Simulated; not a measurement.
# O4IPrCl2, PBE: a self-consistent calculation at fixed positions

Program: an electronic-structure code (development build), plane waves with its own PAW datasets. The cell is a known structure type with other elements put in, at an estimated volume. It was generated, and needn't be a real material.

## Input

Lengths are in Å, energies in eV and positions fractional. Keys for the starting density, mixing and convergence are left out.

```yaml
crystal:
  lattice:
    - [3.908636, 0.0, 0.0]
    - [0.0, 3.908636, 0.0]
    - [0.0, 0.0, 9.472706]
  atoms:
    - { symbol: O, position: [0.5, 0.0, 0.85] }
    - { symbol: O, position: [0.0, 0.5, 0.85] }
    - { symbol: O, position: [0.5, 0.0, 0.15] }
    - { symbol: O, position: [0.0, 0.5, 0.15] }
    - { symbol: I, position: [0.0, 0.0, 0.5] }
    - { symbol: Pr, position: [0.0, 0.0, 0.0] }
    - { symbol: Cl, position: [0.5, 0.5, 0.7365] }
    - { symbol: Cl, position: [0.5, 0.5, 0.2635] }
kpoints:
  mp_grid: { grid: [5, 5, 2], shift: [0.5, 0.5, 0.0] }
magnetization:
  spin_polarized: false
scf:
  occupations: { method: fermi_dirac }
  lower_state_search: "off"
hamiltonian:
  pseudopotentials: { kind: paw }
  xc: pbe
basis:
  ecutwfc: 420
```

## Result

- Free energy: -18868.8243 eV per cell, -2358.6030 eV per atom (its zero depends on the PAW datasets)
- Energy extrapolated to zero smearing: -18868.6109 eV per cell
- Valence electrons: 68
- k-points at the start of the run: 12
- Spin: not polarised

Electrons near each atom are the smooth valence density's integral over a sphere (radii in Å: O 0.95, I 1.40, Pr 1.40, Cl 1.28). The spheres may overlap, only waves up to 11 Å⁻¹ are summed, and the values aren't ionic charges.

| Atom | Electrons |
|---|---|
| O 1 | 5.44 |
| O 2 | 5.44 |
| O 3 | 5.44 |
| O 4 | 5.44 |
| I 5 | 14.88 |
| Pr 6 | 10.40 |
| Cl 7 | 5.90 |
| Cl 8 | 5.90 |

Long-wave Fourier components of the smooth valence density, as its integral over the cell times exp(-iG·r), in electrons:

| h k l | d, Å | Re | Im |
|---|---|---|---|
| 0 0 1 | 9.473 | 8.30 | 0.00 |
| 0 0 2 | 4.736 | 5.45 | 0.00 |
| 0 1 0 | 3.909 | 10.8 | 0.00 |
| 1 0 0 | 3.909 | 10.8 | 0.00 |
| 0 1 1 | 3.613 | -3.82 | 0.00 |
| 0 1 -1 | 3.613 | -3.82 | 0.00 |
| 1 0 1 | 3.613 | -3.82 | 0.00 |
| 1 0 -1 | 3.613 | -3.82 | 0.00 |
| 0 0 3 | 3.158 | -20.0 | 0.00 |
| 0 1 2 | 3.015 | 22.3 | 0.00 |
| 0 1 -2 | 3.015 | 22.3 | 0.00 |
| 1 0 2 | 3.015 | 22.3 | 0.00 |
| 1 0 -2 | 3.015 | 22.3 | 0.00 |
| 1 1 0 | 2.764 | 3.47 | 0.00 |

This state isn't known to be the ground state.
